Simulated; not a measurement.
# Lu7Te2Pd2, PBE: a self-consistent calculation at fixed positions

Program: an electronic-structure code (development build), plane waves with its own PAW datasets. The cell is strained, with displaced atoms. It was generated, and needn't be a real material.

## Input

Lengths are in Å, energies in eV and positions fractional. Keys for the starting density, mixing and convergence are left out.

```yaml
crystal:
  lattice:
    - [-1.960664, 7.825991, 4.890439]
    - [3.948592, -0.003982, 0.017611]
    - [1.94509, 7.871277, -4.969647]
  atoms:
    - { symbol: Lu, position: [0.011452, 0.920626, 0.978502] }
    - { symbol: Te, position: [0.279227, 0.799456, 0.740277] }
    - { symbol: Lu, position: [0.89902, 0.262399, 0.370456] }
    - { symbol: Lu, position: [0.648269, 0.326748, 0.098343] }
    - { symbol: Pd, position: [0.724389, 0.974172, 0.797157] }
    - { symbol: Pd, position: [0.169859, 0.914753, 0.312588] }
    - { symbol: Lu, position: [0.267337, 0.660557, 0.070005] }
    - { symbol: Lu, position: [0.947935, 0.621282, 0.694591] }
    - { symbol: Lu, position: [0.262676, 0.361847, 0.484296] }
    - { symbol: Lu, position: [0.56616, 0.355348, 0.718813] }
    - { symbol: Te, position: [0.656386, 0.616706, 0.327606] }
kpoints:
  mp_grid: { grid: [2, 5, 2], shift: [0.5, 0.0, 0.5] }
magnetization:
  spin_polarized: false
scf:
  occupations: { method: fermi_dirac }
  lower_state_search: "off"
hamiltonian:
  pseudopotentials: { kind: paw }
  xc: pbe
basis:
  ecutwfc: 420
```

## Result

- Free energy: -131039.0143 eV per cell, -11912.6377 eV per atom (its zero depends on the PAW datasets)
- Energy extrapolated to zero smearing: -131038.8707 eV per cell
- Valence electrons: 243
- k-points at the start of the run: 10
- Spin: not polarised

Electrons near each atom are the smooth valence density's integral over a sphere (radii in Å: Lu 1.40, Te 1.40, Pd 1.40). The spheres may overlap, only waves up to 11 Å⁻¹ are summed, and the values aren't ionic charges.

| Atom | Electrons |
|---|---|
| Lu 1 | 22.81 |
| Te 2 | 14.28 |
| Lu 3 | 22.73 |
| Lu 4 | 22.79 |
| Pd 5 | 17.40 |
| Pd 6 | 17.31 |
| Lu 7 | 22.85 |
| Lu 8 | 22.90 |
| Lu 9 | 22.81 |
| Lu 10 | 22.88 |
| Te 11 | 14.29 |

Long-wave Fourier components of the smooth valence density, as its integral over the cell times exp(-iG·r), in electrons:

| h k l | d, Å | Re | Im |
|---|---|---|---|
| 0 0 1 | 8.398 | 2.30 | 7.54 |
| 1 0 0 | 8.322 | 19.4 | 1.01 |
| 1 0 1 | 7.848 | -16.8 | 0.62 |
| 1 0 -1 | 4.939 | 6.90 | 13.4 |
| 1 0 2 | 4.643 | 7.86 | -11.5 |
| 2 0 1 | 4.604 | -6.22 | 3.39 |
| 0 0 2 | 4.199 | -17.2 | 0.81 |
| 2 0 0 | 4.161 | -26.6 | -21.3 |
| 2 0 2 | 3.924 | -20.3 | 11.1 |
| 1 -1 0 | 3.831 | -9.28 | -30.1 |
| 0 1 1 | 3.827 | 6.87 | 32.5 |
| 0 1 0 | 3.678 | -21.5 | -0.25 |
| 1 -1 -1 | 3.655 | -28.9 | -11.8 |
| 1 -1 1 | 3.337 | 2.80 | -16.3 |

This state isn't known to be the ground state.
